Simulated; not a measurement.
# P4Ti4, PBE: a self-consistent calculation at fixed positions

Program: an electronic-structure code (development build), plane waves with its own PAW datasets. The cell is a known structure type with other elements put in, then strained and with its atoms displaced. It was generated, and needn't be a real material.

## Input

Lengths are in Å, energies in eV and positions fractional. Keys for the starting density, mixing and convergence are left out.

```yaml
crystal:
  lattice:
    - [1.768464, 3.057137, -0.046888]
    - [-1.730782, 3.035381, -0.0245]
    - [-0.075447, -0.138892, 11.768075]
  atoms:
    - { symbol: P, position: [0.995512, 0.997606, 0.999284] }
    - { symbol: P, position: [0.017736, 0.98618, 0.499929] }
    - { symbol: P, position: [0.32655, 0.320734, 0.74818] }
    - { symbol: P, position: [0.662546, 0.667665, 0.249601] }
    - { symbol: Ti, position: [0.34831, 0.315216, 0.122722] }
    - { symbol: Ti, position: [0.675515, 0.664932, 0.626296] }
    - { symbol: Ti, position: [0.361557, 0.321567, 0.374468] }
    - { symbol: Ti, position: [0.661408, 0.682099, 0.874663] }
kpoints:
  mp_grid: { grid: [6, 6, 2], shift: [0.5, 0.0, 0.0] }
magnetization:
  spin_polarized: false
scf:
  occupations: { method: fermi_dirac }
  lower_state_search: "off"
hamiltonian:
  pseudopotentials: { kind: paw }
  xc: pbe
basis:
  ecutwfc: 420
```

## Result

- Free energy: -13030.7081 eV per cell, -1628.8385 eV per atom (its zero depends on the PAW datasets)
- Energy extrapolated to zero smearing: -13030.6297 eV per cell
- Valence electrons: 68
- k-points at the start of the run: 36
- Spin: not polarised

Electrons near each atom are the smooth valence density's integral over a sphere (radii in Å: P 1.39, Ti 1.40). The spheres may overlap, only waves up to 11 Å⁻¹ are summed, and the values aren't ionic charges.

| Atom | Electrons |
|---|---|
| P 1 | 4.86 |
| P 2 | 4.83 |
| P 3 | 4.87 |
| P 4 | 4.83 |
| Ti 5 | 11.10 |
| Ti 6 | 11.13 |
| Ti 7 | 11.10 |
| Ti 8 | 11.10 |

Long-wave Fourier components of the smooth valence density, as its integral over the cell times exp(-iG·r), in electrons:

| h k l | d, Å | Re | Im |
|---|---|---|---|
| 0 0 1 | 11.765 | 0.15 | 0.19 |
| 0 0 2 | 5.883 | -0.04 | -0.07 |
| 0 0 3 | 3.922 | 0.52 | -0.36 |
| 1 0 0 | 3.050 | -14.4 | 0.98 |
| 1 1 0 | 3.046 | -13.2 | 0.59 |
| 0 1 0 | 3.018 | -10.9 | -0.21 |
| 1 0 -1 | 2.969 | 13.8 | -1.58 |
| 1 1 -1 | 2.965 | -15.4 | 1.07 |
| 0 0 4 | 2.941 | -21.5 | -0.20 |
| 1 0 1 | 2.936 | -13.9 | 1.06 |
| 1 1 1 | 2.932 | 13.9 | -1.22 |
| 0 1 -1 | 2.924 | 15.7 | 0.39 |
| 0 1 1 | 2.923 | -14.5 | -0.38 |
| 1 0 -2 | 2.733 | 4.38 | 0.62 |

This state isn't known to be the ground state.
